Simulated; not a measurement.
# F6MgCr, r2SCAN: a self-consistent calculation at fixed positions

Program: an electronic-structure code (development build), plane waves with its own PAW datasets. The cell is a known structure type with other elements put in, then strained and with its atoms displaced. It was generated, and needn't be a real material.

## Input

Lengths are in Å, energies in eV and positions fractional. Keys for the starting density, mixing and convergence are left out.

```yaml
crystal:
  lattice:
    - [2.467114, 4.293275, -0.072905]
    - [-2.546313, 4.339002, -0.082815]
    - [0.035342, -2.958545, 4.586423]
  atoms:
    - { symbol: F, position: [0.241435, 0.620881, 0.787577] }
    - { symbol: F, position: [0.917893, 0.237086, 0.770009] }
    - { symbol: F, position: [0.637689, 0.898146, 0.747812] }
    - { symbol: F, position: [0.769686, 0.394347, 0.231194] }
    - { symbol: F, position: [0.065577, 0.77822, 0.218443] }
    - { symbol: F, position: [0.376815, 0.078948, 0.227015] }
    - { symbol: Mg, position: [0.533771, 0.46855, 0.479677] }
    - { symbol: Cr, position: [0.967939, 0.995835, 0.968961] }
kpoints:
  mp_grid: { grid: [5, 4, 4], shift: [0.5, 0.5, 0.5] }
magnetization:
  spin_polarized: false
scf:
  occupations: { method: cold, width: 0.2648 }
  lower_state_search: "off"
hamiltonian:
  pseudopotentials: { kind: paw }
  xc: r2scan
basis:
  ecutwfc: 500
```

## Result

- Free energy: -10172.9061 eV per cell, -1271.6133 eV per atom (its zero depends on the PAW datasets)
- Energy extrapolated to zero smearing: -10172.8281 eV per cell
- Valence electrons: 66
- k-points at the start of the run: 40
- Spin: not polarised

Electrons near each atom are the smooth valence density's integral over a sphere (radii in Å: F 0.96, Mg 1.40, Cr 1.40). The spheres may overlap, only waves up to 11 Å⁻¹ are summed, and the values aren't ionic charges.

| Atom | Electrons |
|---|---|
| F 1 | 6.73 |
| F 2 | 6.75 |
| F 3 | 6.83 |
| F 4 | 6.74 |
| F 5 | 6.71 |
| F 6 | 6.74 |
| Mg 7 | 9.15 |
| Cr 8 | 15.27 |

Long-wave Fourier components of the smooth valence density, as its integral over the cell times exp(-iG·r), in electrons:

| h k l | d, Å | Re | Im |
|---|---|---|---|
| 0 0 1 | 4.532 | 8.01 | 0.96 |
| 1 1 -1 | 4.155 | 7.38 | 1.29 |
| 0 1 0 | 4.134 | 5.61 | -0.20 |
| 1 0 0 | 4.083 | 6.55 | 4.65 |
| 0 1 -1 | 3.711 | 19.3 | -0.10 |
| 1 0 -1 | 3.659 | 20.7 | -3.72 |
| 1 1 0 | 3.585 | 19.3 | 1.29 |
| 1 1 -2 | 2.718 | 14.1 | -4.05 |
| 0 1 1 | 2.656 | 11.9 | 4.01 |
| 1 0 1 | 2.648 | 13.6 | 1.26 |
| 1 2 -1 | 2.514 | -0.61 | 1.64 |
| 1 -1 0 | 2.506 | 1.90 | -1.49 |
| 2 1 -1 | 2.475 | -1.04 | 0.56 |
| 0 1 -2 | 2.331 | -1.68 | -0.62 |

This state isn't known to be the ground state.
